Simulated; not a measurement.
# Co4Ga4Er4, r2SCAN: a self-consistent calculation at fixed positions

Program: an electronic-structure code (development build), plane waves with its own PAW datasets. The cell matches entry 1525271 of the Crystallography Open Database, at 1.016 times its volume per atom.

## Input

Lengths are in Å, energies in eV and positions fractional. Keys for the starting density, mixing and convergence are left out.

```yaml
crystal:
  lattice:
    - [7.010801, 0.0, 0.0]
    - [0.0, 4.373582, 0.0]
    - [0.0, 0.0, 7.017839]
  atoms:
    - { symbol: Co, position: [0.803, 0.25, 0.608] }
    - { symbol: Co, position: [0.697, 0.75, 0.108] }
    - { symbol: Co, position: [0.303, 0.25, 0.892] }
    - { symbol: Co, position: [0.197, 0.75, 0.392] }
    - { symbol: Ga, position: [0.169, 0.25, 0.576] }
    - { symbol: Ga, position: [0.331, 0.75, 0.076] }
    - { symbol: Ga, position: [0.669, 0.25, 0.924] }
    - { symbol: Ga, position: [0.831, 0.75, 0.424] }
    - { symbol: Er, position: [0.014, 0.25, 0.183] }
    - { symbol: Er, position: [0.486, 0.75, 0.683] }
    - { symbol: Er, position: [0.514, 0.25, 0.317] }
    - { symbol: Er, position: [0.986, 0.75, 0.817] }
kpoints:
  mp_grid: { grid: [3, 4, 3], shift: [0.5, 0.5, 0.0] }
magnetization:
  spin_polarized: false
scf:
  occupations: { method: fermi_dirac }
  lower_state_search: standard
hamiltonian:
  pseudopotentials: { kind: paw }
  xc: r2scan
basis:
  ecutwfc: 500
```

## Result

- Free energy: -84077.4210 eV per cell, -7006.4518 eV per atom (its zero depends on the PAW datasets)
- Energy extrapolated to zero smearing: -84076.5768 eV per cell
- Valence electrons: 208
- k-points at the start of the run: 18 (the crystal's symmetry wasn't imposed)
- Spin: not polarised

Electrons near each atom are the smooth valence density's integral over a sphere (radii in Å: Co 1.39, Ga 1.40, Er 1.40). The spheres may overlap, only waves up to 11 Å⁻¹ are summed, and the values aren't ionic charges.

| Atom | Electrons |
|---|---|
| Co 1 | 16.72 |
| Co 2 | 16.72 |
| Co 3 | 16.72 |
| Co 4 | 16.72 |
| Ga 5 | 12.31 |
| Ga 6 | 12.31 |
| Ga 7 | 12.31 |
| Ga 8 | 12.31 |
| Er 9 | 20.03 |
| Er 10 | 20.03 |
| Er 11 | 20.03 |
| Er 12 | 20.03 |

Long-wave Fourier components of the smooth valence density, as its integral over the cell times exp(-iG·r), in electrons:

| h k l | d, Å | Re | Im |
|---|---|---|---|
| 1 0 1 | 4.960 | -4.84 | 0.00 |
| 1 0 -1 | 4.960 | -4.84 | 0.00 |
| 0 1 1 | 3.712 | -6.25 | 0.00 |
| 0 1 -1 | 3.712 | 6.25 | 0.00 |
| 0 0 2 | 3.509 | -8.26 | 0.00 |
| 2 0 0 | 3.505 | -1.12 | 0.00 |
| 1 1 1 | 3.280 | -11.4 | 0.00 |
| 1 1 -1 | 3.280 | -11.4 | 0.00 |
| 1 -1 1 | 3.280 | 11.4 | 0.00 |
| 1 -1 -1 | 3.280 | 11.4 | 0.00 |
| 1 0 2 | 3.138 | 17.4 | 0.00 |
| 1 0 -2 | 3.138 | -17.4 | 0.00 |
| 2 0 1 | 3.136 | -15.0 | 0.00 |
| 2 0 -1 | 3.136 | 15.0 | 0.00 |

This state isn't known to be the ground state.
